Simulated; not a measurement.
# Cd2Y3La, PBE: a self-consistent calculation at fixed positions

Program: an electronic-structure code (development build), plane waves with its own PAW datasets. The cell is a crystal's, with a point defect. It was generated, and needn't be a real material.

## Input

Lengths are in Å, energies in eV and positions fractional. Keys for the starting density, mixing and convergence are left out.

```yaml
crystal:
  lattice:
    - [-1.960506, 1.96188, 6.710946]
    - [3.981393, -0.014342, 0.021518]
    - [-0.028683, 7.888183, -0.019969]
  atoms:
    - { symbol: Cd, position: [0.010145, 0.036723, 0.038414] }
    - { symbol: Cd, position: [0.037146, 0.032331, 0.481681] }
    - { symbol: "Y", position: [0.711119, 0.313807, 0.312645] }
    - { symbol: "Y", position: [0.672136, 0.34865, 0.861486] }
    - { symbol: "Y", position: [0.304104, 0.659133, 0.208454] }
    - { symbol: La, position: [0.288139, 0.617953, 0.675136] }
kpoints:
  mp_grid: { grid: [3, 5, 3], shift: [0.0, 0.0, 0.0] }
magnetization:
  spin_polarized: false
scf:
  occupations: { method: fermi_dirac }
  lower_state_search: "off"
hamiltonian:
  pseudopotentials: { kind: paw }
  xc: pbe
basis:
  ecutwfc: 420
```

## Result

- Free energy: -34305.3504 eV per cell, -5717.5584 eV per atom (its zero depends on the PAW datasets)
- Energy extrapolated to zero smearing: -34305.1883 eV per cell
- Valence electrons: 84
- k-points at the start of the run: 23
- Spin: not polarised

Electrons near each atom are the smooth valence density's integral over a sphere (radii in Å: Cd 1.40, Y 1.40, La 1.40). The spheres may overlap, only waves up to 11 Å⁻¹ are summed, and the values aren't ionic charges.

| Atom | Electrons |
|---|---|
| Cd 1 | 18.71 |
| Cd 2 | 18.75 |
| Y 3 | 8.72 |
| Y 4 | 8.68 |
| Y 5 | 8.76 |
| La 6 | 8.15 |

Long-wave Fourier components of the smooth valence density, as its integral over the cell times exp(-iG·r), in electrons:

| h k l | d, Å | Re | Im |
|---|---|---|---|
| 0 0 1 | 7.580 | 0.39 | -9.20 |
| 1 0 0 | 6.726 | 24.4 | -5.55 |
| 1 0 1 | 5.908 | -1.36 | -0.14 |
| 1 0 -1 | 4.456 | -1.38 | 11.1 |
| 0 1 0 | 3.829 | 16.2 | -8.76 |
| 1 -1 0 | 3.806 | 15.9 | 2.40 |
| 0 0 2 | 3.790 | 14.1 | -0.38 |
| 1 0 2 | 3.780 | 15.4 | -6.98 |
| 1 -1 1 | 3.528 | 1.76 | -1.31 |
| 0 1 1 | 3.517 | -1.57 | -7.29 |
| 2 0 1 | 3.448 | 3.40 | 0.60 |
| 2 0 0 | 3.363 | 10.1 | -10.1 |
| 0 1 -1 | 3.326 | -0.37 | 3.97 |
| 1 -1 -1 | 3.288 | -2.33 | 1.45 |

This state isn't known to be the ground state.
